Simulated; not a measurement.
# Al2LuGe2Cl, r2SCAN: a self-consistent calculation at fixed positions

Program: an electronic-structure code (development build), plane waves with its own PAW datasets. The cell is a crystal's, with a point defect. It was generated, and needn't be a real material.

## Input

Lengths are in Å, energies in eV and positions fractional. Keys for the starting density, mixing and convergence are left out.

```yaml
crystal:
  lattice:
    - [4.565583, 0.003446, -0.008503]
    - [-2.279807, 3.949341, 0.004162]
    - [-0.013521, -0.000164, 7.280149]
  atoms:
    - { symbol: Al, position: [0.413073, 0.733951, 0.621542] }
    - { symbol: Al, position: [0.630413, 0.360489, 0.358203] }
    - { symbol: Lu, position: [0.998032, 0.04195, 0.029453] }
    - { symbol: Ge, position: [0.437072, 0.737581, 0.279464] }
    - { symbol: Ge, position: [0.654539, 0.302917, 0.74055] }
    - { symbol: Cl, position: [0.071124, 0.931055, 0.508379] }
kpoints:
  mp_grid: { grid: [5, 5, 3], shift: [0.5, 0.5, 0.5] }
magnetization:
  spin_polarized: false
scf:
  occupations: { method: fermi_dirac }
  lower_state_search: "off"
hamiltonian:
  pseudopotentials: { kind: paw }
  xc: r2scan
basis:
  ecutwfc: 500
```

## Result

- Free energy: -25513.3657 eV per cell, -4252.2276 eV per atom (its zero depends on the PAW datasets)
- Energy extrapolated to zero smearing: -25513.3471 eV per cell
- Valence electrons: 66
- k-points at the start of the run: 38
- Spin: not polarised

Electrons near each atom are the smooth valence density's integral over a sphere (radii in Å: Al 1.40, Lu 1.40, Ge 1.40, Cl 1.28). The spheres may overlap, only waves up to 11 Å⁻¹ are summed, and the values aren't ionic charges.

| Atom | Electrons |
|---|---|
| Al 1 | 2.14 |
| Al 2 | 2.04 |
| Lu 3 | 22.56 |
| Ge 4 | 13.17 |
| Ge 5 | 12.94 |
| Cl 6 | 6.42 |

Long-wave Fourier components of the smooth valence density, as its integral over the cell times exp(-iG·r), in electrons:

| h k l | d, Å | Re | Im |
|---|---|---|---|
| 0 0 1 | 7.280 | 10.2 | -3.86 |
| 1 0 0 | 3.956 | 5.40 | 3.39 |
| 0 1 0 | 3.951 | 17.7 | -2.28 |
| 1 -1 0 | 3.951 | 10.9 | 3.34 |
| 0 0 2 | 3.640 | 0.98 | -4.69 |
| 1 0 -1 | 3.481 | 29.1 | 1.81 |
| 1 -1 -1 | 3.477 | -2.29 | 13.1 |
| 0 1 -1 | 3.473 | -3.97 | -2.65 |
| 0 1 1 | 3.473 | 32.7 | -13.3 |
| 1 0 1 | 3.471 | 5.61 | 2.56 |
| 1 -1 1 | 3.468 | 34.2 | 0.36 |
| 1 0 -2 | 2.683 | 28.5 | 3.13 |
| 1 -1 -2 | 2.681 | 26.4 | 7.04 |
| 0 1 -2 | 2.677 | 25.9 | 3.40 |

This state isn't known to be the ground state.
